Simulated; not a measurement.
# Sn4Na4, r2SCAN with spin-orbit coupling: a self-consistent calculation at fixed positions

Program: an electronic-structure code (development build), plane waves with its own PAW datasets. The cell is a known structure type with other elements put in, at an estimated volume. It was generated, and needn't be a real material.

## Input

Lengths are in Å, energies in eV and positions fractional. Keys for the starting density, mixing and convergence are left out.

```yaml
crystal:
  lattice:
    - [7.450012, 0.0, 0.0]
    - [0.0, 4.079176, 0.0]
    - [0.0, 0.0, 5.64834]
  atoms:
    - { symbol: Sn, position: [0.04, 0.25, 0.63] }
    - { symbol: Sn, position: [0.46, 0.75, 0.13] }
    - { symbol: Sn, position: [0.54, 0.25, 0.87] }
    - { symbol: Sn, position: [0.96, 0.75, 0.37] }
    - { symbol: Na, position: [0.178, 0.25, 0.124] }
    - { symbol: Na, position: [0.322, 0.75, 0.624] }
    - { symbol: Na, position: [0.678, 0.25, 0.376] }
    - { symbol: Na, position: [0.822, 0.75, 0.876] }
kpoints:
  mp_grid: { grid: [3, 5, 3], shift: [0.0, 0.0, 0.5] }
magnetization:
  noncollinear: true
  spin_orbit: true
scf:
  occupations: { method: fermi_dirac }
hamiltonian:
  pseudopotentials: { kind: paw_fr }
  xc: r2scan
basis:
  ecutwfc: 500
```

## Result

- Free energy: -30066.6324 eV per cell, -3758.3290 eV per atom (its zero depends on the PAW datasets)
- Energy extrapolated to zero smearing: -30066.5984 eV per cell
- Valence electrons: 92
- k-points at the start of the run: 12
- Spin: spinor wavefunctions, with every site's spin moment under 0.01 μB

Electrons near each atom are the smooth valence density's integral over a sphere (radii in Å: Sn 1.40, Na 1.40). The spheres may overlap, only waves up to 11 Å⁻¹ are summed, and the values aren't ionic charges.

| Atom | Electrons |
|---|---|
| Sn 1 | 12.58 |
| Sn 2 | 12.58 |
| Sn 3 | 12.58 |
| Sn 4 | 12.58 |
| Na 5 | 8.47 |
| Na 6 | 8.47 |
| Na 7 | 8.47 |
| Na 8 | 8.47 |

Long-wave Fourier components of the smooth valence density, as the integral over the cell of the density times exp(-iG·r), in electrons:

| h k l | d, Å | Re | Im |
|---|---|---|---|
| 1 0 1 | 4.501 | -18.9 | 0.00 |
| 1 0 -1 | 4.501 | -18.9 | 0.00 |
| 2 0 0 | 3.725 | 16.1 | 0.00 |
| 0 1 1 | 3.307 | 6.63 | 0.00 |
| 0 1 -1 | 3.307 | -6.63 | 0.00 |
| 2 0 1 | 3.110 | -3.04 | 0.00 |
| 2 0 -1 | 3.110 | 3.04 | 0.00 |
| 1 1 1 | 3.023 | -11.5 | 0.00 |
| 1 1 -1 | 3.023 | -11.5 | 0.00 |
| 1 -1 1 | 3.023 | 11.5 | 0.00 |
| 1 -1 -1 | 3.023 | 11.5 | 0.00 |
| 0 0 2 | 2.824 | -1.71 | 0.00 |
| 2 1 0 | 2.751 | -34.7 | 0.00 |
| 2 -1 0 | 2.751 | 34.7 | 0.00 |

This state isn't known to be the ground state.
